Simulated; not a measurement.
# Lu3Fe9, r2SCAN +U: a self-consistent calculation at fixed positions

Program: an electronic-structure code (development build), plane waves with its own PAW datasets. The cell is disordered. It was generated, and needn't be a real material.

## Input

Lengths are in Å, energies in eV and positions fractional. Keys for the starting density, mixing and convergence are left out.

```yaml
crystal:
  lattice:
    - [6.511555, -0.866714, 0.601951]
    - [-0.021323, 5.501709, 1.003095]
    - [-0.010988, 0.040254, 5.583565]
  atoms:
    - { symbol: Lu, position: [0.834333, 0.893581, 0.352726] }
    - { symbol: Fe, position: [0.142168, 0.613647, 0.379072] }
    - { symbol: Fe, position: [0.890401, 0.211356, 0.657926] }
    - { symbol: Lu, position: [0.618221, 0.833387, 0.904623] }
    - { symbol: Lu, position: [0.780329, 0.409366, 0.214248] }
    - { symbol: Fe, position: [0.159791, 0.972423, 0.608559] }
    - { symbol: Fe, position: [0.431831, 0.930789, 0.320017] }
    - { symbol: Fe, position: [0.224579, 0.63261, 0.949935] }
    - { symbol: Fe, position: [0.367226, 0.350225, 0.242826] }
    - { symbol: Fe, position: [0.394354, 0.466133, 0.632258] }
    - { symbol: Fe, position: [0.927083, 0.604056, 0.74957] }
    - { symbol: Fe, position: [0.304596, 0.102724, 0.945924] }
kpoints:
  mp_grid: { grid: [3, 4, 4], shift: [0.5, 0.5, 0.5] }
magnetization:
  spin_polarized: false
scf:
  occupations: { method: cold, width: 0.0238 }
  lower_state_search: "off"
hamiltonian:
  pseudopotentials: { kind: paw }
  xc: r2scan
  hubbard:
    projectors: all-electron-ortho-atomic
    sites: [{ species: Fe, l: d, u: 7.22, j: 0.73 }]
basis:
  ecutwfc: 500
```

## Result

- Free energy: -84544.3405 eV per cell, -7045.3617 eV per atom (its zero depends on the PAW datasets)
- Energy extrapolated to zero smearing: -84544.3406 eV per cell
- Valence electrons: 219
- k-points at the start of the run: 24
- Spin: not polarised

Electrons near each atom are the smooth valence density's integral over a sphere (radii in Å: Lu 1.40, Fe 1.40). The spheres may overlap, only waves up to 11 Å⁻¹ are summed, and the values aren't ionic charges.

| Atom | Electrons |
|---|---|
| Lu 1 | 23.20 |
| Fe 2 | 15.94 |
| Fe 3 | 15.57 |
| Lu 4 | 23.15 |
| Lu 5 | 23.11 |
| Fe 6 | 15.84 |
| Fe 7 | 15.80 |
| Fe 8 | 15.85 |
| Fe 9 | 15.79 |
| Fe 10 | 15.47 |
| Fe 11 | 15.97 |
| Fe 12 | 15.62 |

Eigenvalues of the Hubbard occupation matrices (for one spin):

- Fe 2 3d: 0.13 0.38 0.95 0.96 0.97
- Fe 3 3d: 0.09 0.31 0.96 0.96 0.97
- Fe 6 3d: 0.15 0.37 0.95 0.96 0.96
- Fe 7 3d: 0.14 0.41 0.94 0.95 0.96
- Fe 8 3d: 0.16 0.36 0.95 0.96 0.97
- Fe 9 3d: 0.18 0.30 0.96 0.96 0.97
- Fe 10 3d: 0.10 0.28 0.96 0.98 0.98
- Fe 11 3d: 0.15 0.46 0.93 0.94 0.95
- Fe 12 3d: 0.14 0.28 0.97 0.97 0.98

Long-wave Fourier components of the smooth valence density, as the integral over the cell of the density times exp(-iG·r), in electrons:

| h k l | d, Å | Re | Im |
|---|---|---|---|
| 1 0 0 | 6.510 | 3.30 | -5.39 |
| 0 0 1 | 5.451 | -7.50 | -8.57 |
| 0 1 0 | 5.443 | -2.61 | 20.9 |
| 1 -1 0 | 4.487 | -5.83 | 1.54 |
| 1 0 1 | 4.433 | -13.7 | 10.4 |
| 0 1 1 | 4.303 | -12.2 | 9.32 |
| 1 0 -1 | 3.965 | -36.3 | -10.4 |
| 1 1 0 | 3.921 | -12.9 | 9.42 |
| 1 -1 -1 | 3.621 | 0.90 | -6.92 |
| 1 1 1 | 3.560 | -13.5 | -15.4 |
| 0 1 -1 | 3.518 | 2.16 | -0.70 |
| 1 -1 1 | 3.326 | -20.2 | 8.16 |
| 2 0 0 | 3.255 | -33.0 | 39.5 |
| 2 -1 0 | 2.978 | -33.3 | -15.1 |

This state isn't known to be the ground state. Spin polarisation was switched off, and a magnetic state may lie much lower.
